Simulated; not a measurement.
# Sm2Ni4B4, PBE: a self-consistent calculation at fixed positions

Program: an electronic-structure code (development build), plane waves with its own PAW datasets. The cell is a known structure type with other elements put in, at an estimated volume. It was generated, and needn't be a real material.

## Input

Lengths are in Å, energies in eV and positions fractional. Keys for the starting density, mixing and convergence are left out.

```yaml
crystal:
  lattice:
    - [4.3023905, 2.68995608, 0.0]
    - [4.3023905, -2.68995608, 0.0]
    - [-0.05908169, -2.68995608, -5.65155313]
  atoms:
    - { symbol: Sm, position: [0.838, 0.912, 0.75], spin: -5.0 }
    - { symbol: Sm, position: [0.162, 0.088, 0.25], spin: -5.0 }
    - { symbol: Ni, position: [0.544, 0.513, 0.801], spin: 2.0 }
    - { symbol: Ni, position: [0.186, 0.257, 0.699], spin: 2.0 }
    - { symbol: Ni, position: [0.456, 0.487, 0.199], spin: 2.0 }
    - { symbol: Ni, position: [0.814, 0.743, 0.301], spin: 2.0 }
    - { symbol: B, position: [0.475, 0.845, 0.978] }
    - { symbol: B, position: [0.677, 0.503, 0.522] }
    - { symbol: B, position: [0.525, 0.155, 0.022] }
    - { symbol: B, position: [0.323, 0.497, 0.478] }
kpoints:
  mp_grid: { grid: [4, 4, 3], shift: [0.5, 0.5, 0.5] }
magnetization:
  spin_polarized: true
scf:
  occupations: { method: fermi_dirac }
hamiltonian:
  pseudopotentials: { kind: paw }
  xc: pbe
basis:
  ecutwfc: 420
```

## Result

- Free energy: -40475.2437 eV per cell, -4047.5244 eV per atom (its zero depends on the PAW datasets)
- Energy extrapolated to zero smearing: -40474.9704 eV per cell
- Valence electrons: 116
- k-points at the start of the run: 24
- Spin: collinear
- Total spin moment of the cell: about -11.4 μB

Electrons near each atom are the smooth valence density's integral over a sphere (radii in Å: Sm 1.40, Ni 1.38, B 1.15). The spheres may overlap, only waves up to 11 Å⁻¹ are summed, and the values aren't ionic charges. The spin moments are the program's own, from other spheres that don't overlap.

| Atom | Electrons | Spin moment, μB |
|---|---|---|
| Sm 1 | 13.82 | -5.34 |
| Sm 2 | 13.82 | -5.34 |
| Ni 3 | 18.09 | -0.01 |
| Ni 4 | 18.09 | -0.01 |
| Ni 5 | 18.09 | -0.01 |
| Ni 6 | 18.09 | -0.01 |
| B 7 | 3.04 | 0.00 |
| B 8 | 3.04 | 0.00 |
| B 9 | 3.04 | 0.00 |
| B 10 | 3.04 | 0.00 |

Long-wave Fourier components of the smooth valence density, as its integral over the cell times exp(-iG·r), in electrons:

| h k l | d, Å | Re | Im |
|---|---|---|---|
| 1 0 -1 | 4.238 | -14.6 | 0.00 |
| 0 1 0 | 4.238 | -14.6 | 0.00 |
| 0 1 1 | 4.222 | 11.6 | 0.00 |
| 1 0 0 | 4.222 | -11.6 | 0.00 |
| 1 1 -1 | 3.441 | 13.8 | 0.00 |
| 1 1 1 | 3.406 | 14.7 | 0.00 |
| 1 0 -2 | 2.913 | 18.1 | 0.00 |
| 0 1 -1 | 2.913 | -18.1 | 0.00 |
| 0 1 2 | 2.897 | -11.0 | 0.00 |
| 1 0 1 | 2.897 | -11.0 | 0.00 |
| 0 0 2 | 2.826 | -54.0 | 0.00 |
| 1 -1 -1 | 2.690 | 10.7 | 0.00 |
| 1 2 0 | 2.475 | -36.9 | 0.00 |
| 2 1 -1 | 2.475 | 36.9 | 0.00 |

This state isn't known to be the ground state. An open f shell has many self-consistent states, and a run often ends in a higher one.
